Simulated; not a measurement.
# Sr6H6Br6, PBE: a self-consistent calculation at fixed positions

Program: an electronic-structure code (development build), plane waves with its own PAW datasets. The cell is a slab in vacuum. It was generated, and needn't be a real material.

## Input

Lengths are in Å, energies in eV and positions fractional. Keys for the starting density, mixing and convergence are left out.

```yaml
crystal:
  lattice:
    - [7.241673, 0.0, 0.0]
    - [-0.105274, -4.262853, 0.0]
    - [0.0, 0.0, 22.352063]
  atoms:
    - { symbol: Sr, position: [0.160216, 0.469002, 0.136173] }
    - { symbol: Sr, position: [0.142922, 0.470013, 0.317196] }
    - { symbol: Sr, position: [0.142073, 0.424783, 0.507747] }
    - { symbol: Sr, position: [0.821682, 0.958974, 0.042299] }
    - { symbol: Sr, position: [0.85251, 0.970965, 0.227532] }
    - { symbol: Sr, position: [0.833444, 0.910902, 0.409769] }
    - { symbol: H, position: [0.013045, 0.973325, 0.134665] }
    - { symbol: H, position: [0.95422, 0.938759, 0.319612] }
    - { symbol: H, position: [0.02708, 0.943567, 0.522965] }
    - { symbol: H, position: [0.98056, 0.510041, 0.040277] }
    - { symbol: H, position: [0.038552, 0.525441, 0.221761] }
    - { symbol: H, position: [0.969842, 0.454536, 0.407013] }
    - { symbol: Br, position: [0.694802, 0.473089, 0.13715] }
    - { symbol: Br, position: [0.636648, 0.467625, 0.322137] }
    - { symbol: Br, position: [0.678454, 0.464378, 0.509975] }
    - { symbol: Br, position: [0.303489, 0.991493, 0.039318] }
    - { symbol: Br, position: [0.316175, 0.01034, 0.229895] }
    - { symbol: Br, position: [0.2823, 0.971427, 0.411997] }
kpoints:
  mp_grid: { grid: [3, 4, 1], shift: [0.5, 0.5, 0.0] }
magnetization:
  spin_polarized: false
scf:
  occupations: { method: fermi_dirac }
  lower_state_search: "off"
hamiltonian:
  pseudopotentials: { kind: paw }
  xc: pbe
basis:
  ecutwfc: 420
```

## Result

- Free energy: -38081.1169 eV per cell, -2115.6176 eV per atom (its zero depends on the PAW datasets)
- Energy extrapolated to zero smearing: -38081.1169 eV per cell
- Valence electrons: 108
- k-points at the start of the run: 6
- Spin: not polarised

Electrons near each atom are the smooth valence density's integral over a sphere (radii in Å: Sr 1.40, H 0.66, Br 1.40). The spheres may overlap, only waves up to 11 Å⁻¹ are summed, and the values aren't ionic charges.

| Atom | Electrons |
|---|---|
| Sr 1 | 8.08 |
| Sr 2 | 8.06 |
| Sr 3 | 8.00 |
| Sr 4 | 7.99 |
| Sr 5 | 8.07 |
| Sr 6 | 8.07 |
| H 7 | 0.68 |
| H 8 | 0.71 |
| H 9 | 0.65 |
| H 10 | 0.65 |
| H 11 | 0.71 |
| H 12 | 0.69 |
| Br 13 | 6.14 |
| Br 14 | 6.10 |
| Br 15 | 6.07 |
| Br 16 | 6.07 |
| Br 17 | 6.13 |
| Br 18 | 6.13 |

Long-wave Fourier components of the smooth valence density, as the integral over the cell of the density times exp(-iG·r), in electrons:

| h k l | d, Å | Re | Im |
|---|---|---|---|
| 0 0 1 | 22.352 | -9.01 | -59.9 |
| 0 0 2 | 11.176 | 9.23 | -3.54 |
| 0 0 3 | 7.451 | -6.75 | -13.8 |
| 1 0 0 | 7.239 | 19.4 | -0.07 |
| 1 0 1 | 6.887 | -2.66 | -9.81 |
| 1 0 -1 | 6.887 | -1.92 | 11.7 |
| 1 0 2 | 6.076 | 1.81 | 0.05 |
| 1 0 -2 | 6.076 | 1.89 | 2.46 |
| 0 0 4 | 5.588 | 8.15 | -7.13 |
| 1 0 3 | 5.192 | -1.19 | -1.30 |
| 1 0 -3 | 5.192 | -5.16 | 4.18 |
| 0 0 5 | 4.470 | -4.08 | -3.48 |
| 1 0 4 | 4.423 | 0.67 | -0.25 |
| 1 0 -4 | 4.423 | 2.05 | -0.60 |

This state isn't known to be the ground state.
